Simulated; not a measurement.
# BiTiO3, r2SCAN: a self-consistent calculation at fixed positions

Program: an electronic-structure code (development build), plane waves with its own PAW datasets. The cell is a known structure type with other elements put in, at an estimated volume. It was generated, and needn't be a real material.

## Input

Lengths are in Å, energies in eV and positions fractional. Keys for the starting density, mixing and convergence are left out.

```yaml
crystal:
  lattice:
    - [3.917001, 0.0, 0.0]
    - [0.0, 3.917001, 0.0]
    - [0.0, 0.0, 4.168845]
  atoms:
    - { symbol: Bi, position: [0.0, 0.0, 0.0] }
    - { symbol: Ti, position: [0.5, 0.5, 0.5382] }
    - { symbol: O, position: [0.5, 0.5, 0.113] }
    - { symbol: O, position: [0.5, 0.0, 0.615] }
    - { symbol: O, position: [0.0, 0.5, 0.615] }
kpoints:
  mp_grid: { grid: [5, 5, 4], shift: [0.0, 0.0, 0.0] }
magnetization:
  spin_polarized: false
scf:
  occupations: { method: tetrahedron }
  lower_state_search: "off"
hamiltonian:
  pseudopotentials: { kind: paw }
  xc: r2scan
basis:
  ecutwfc: 500
```

## Result

- Free energy: -16624.0122 eV per cell, -3324.8024 eV per atom (its zero depends on the PAW datasets)
- Valence electrons: 45
- k-points at the start of the run: 18
- Spin: not polarised

Electrons near each atom are the smooth valence density's integral over a sphere (radii in Å: Bi 1.40, Ti 1.40, O 0.95). The spheres may overlap, only waves up to 11 Å⁻¹ are summed, and the values aren't ionic charges.

| Atom | Electrons |
|---|---|
| Bi 1 | 12.51 |
| Ti 2 | 12.00 |
| O 3 | 5.72 |
| O 4 | 5.73 |
| O 5 | 5.73 |

Long-wave Fourier components of the smooth valence density, as its integral over the cell times exp(-iG·r), in electrons:

| h k l | d, Å | Re | Im |
|---|---|---|---|
| 0 0 1 | 4.169 | -2.24 | 5.55 |
| 0 1 0 | 3.917 | -3.81 | 0.00 |
| 1 0 0 | 3.917 | -3.81 | 0.00 |
| 0 1 1 | 2.855 | 10.8 | 1.21 |
| 0 1 -1 | 2.855 | 10.8 | -1.21 |
| 1 0 1 | 2.855 | 10.8 | 1.21 |
| 1 0 -1 | 2.855 | 10.8 | -1.21 |
| 1 1 0 | 2.770 | 9.60 | 0.00 |
| 1 -1 0 | 2.770 | 9.60 | 0.00 |
| 1 1 1 | 2.307 | 8.31 | -5.86 |
| 1 1 -1 | 2.307 | 8.31 | 5.86 |
| 1 -1 1 | 2.307 | 8.31 | -5.86 |
| 1 -1 -1 | 2.307 | 8.31 | 5.86 |
| 0 0 2 | 2.084 | 10.5 | -12.0 |

This state isn't known to be the ground state.
